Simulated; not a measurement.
# F3KMnVIr3, r2SCAN: a self-consistent calculation at fixed positions

Program: an electronic-structure code (development build), plane waves with its own PAW datasets. The cell is a stack of two films. It was generated, and needn't be a real material.

## Input

Lengths are in Å, energies in eV and positions fractional. Keys for the starting density, mixing and convergence are left out.

```yaml
crystal:
  lattice:
    - [3.883852, 0.002051, 0.08622]
    - [0.002051, 3.935166, 0.12352]
    - [0.186368, 0.266991, 8.596022]
  atoms:
    - { symbol: F, position: [0.013864, 0.055646, 0.144133] }
    - { symbol: F, position: [0.051478, 0.568494, 0.388608] }
    - { symbol: F, position: [0.560807, 0.544925, 0.158648] }
    - { symbol: K, position: [0.607332, 0.064185, 0.421615] }
    - { symbol: Mn, position: [0.050562, 0.623692, 0.126646], spin: 4.5 }
    - { symbol: V, position: [0.110649, 0.438781, 0.891772], spin: -2.0 }
    - { symbol: Ir, position: [0.095528, 0.870683, 0.69006], spin: 1.0 }
    - { symbol: Ir, position: [0.648158, 0.375297, 0.696567], spin: -1.0 }
    - { symbol: Ir, position: [0.637803, 0.937636, 0.86537], spin: 1.0 }
kpoints:
  mp_grid: { grid: [5, 5, 2], shift: [0.5, 0.0, 0.5] }
magnetization:
  spin_polarized: true
scf:
  occupations: { method: methfessel_paxton, width: 0.0945 }
hamiltonian:
  pseudopotentials: { kind: paw }
  xc: r2scan
basis:
  ecutwfc: 500
```

## Result

- Free energy: -46636.3007 eV per cell, -5181.8112 eV per atom (its zero depends on the PAW datasets)
- Energy extrapolated to zero smearing: -46636.3018 eV per cell
- Valence electrons: 109
- k-points at the start of the run: 25
- Spin: collinear
- Total spin moment of the cell: about 1.8 μB

Electrons near each atom are the smooth valence density's integral over a sphere (radii in Å: F 0.96, K 1.40, Mn 1.40, V 1.40, Ir 1.40). The spheres may overlap, only waves up to 11 Å⁻¹ are summed, and the values aren't ionic charges. The spin moments are the program's own, from other spheres that don't overlap.

| Atom | Electrons | Spin moment, μB |
|---|---|---|
| F 1 | 6.82 | 0.06 |
| F 2 | 6.70 | 0.01 |
| F 3 | 6.77 | 0.04 |
| K 4 | 7.96 | -0.01 |
| Mn 5 | 15.25 | 3.00 |
| V 6 | 12.65 | -1.27 |
| Ir 7 | 16.34 | -0.04 |
| Ir 8 | 16.48 | -0.20 |
| Ir 9 | 16.61 | 0.03 |

Long-wave Fourier components of the smooth valence density, as its integral over the cell times exp(-iG·r), in electrons:

| h k l | d, Å | Re | Im |
|---|---|---|---|
| 0 0 1 | 8.577 | 14.2 | 19.7 |
| 0 0 2 | 4.289 | -18.7 | -6.18 |
| 0 1 0 | 3.929 | -6.52 | 9.31 |
| 1 0 0 | 3.881 | 15.0 | 5.93 |
| 0 1 1 | 3.660 | -1.04 | 14.7 |
| 1 0 1 | 3.596 | 1.16 | -10.6 |
| 0 1 -1 | 3.491 | -10.4 | -4.08 |
| 1 0 -1 | 3.479 | 13.0 | 4.99 |
| 0 1 2 | 2.992 | 6.42 | 5.39 |
| 1 0 2 | 2.942 | -3.55 | -13.7 |
| 0 0 3 | 2.859 | -9.97 | -16.2 |
| 1 0 -2 | 2.817 | 3.80 | 6.69 |
| 0 1 -2 | 2.811 | -5.29 | -8.48 |
| 1 -1 0 | 2.763 | -14.8 | -5.31 |

This state isn't known to be the ground state.
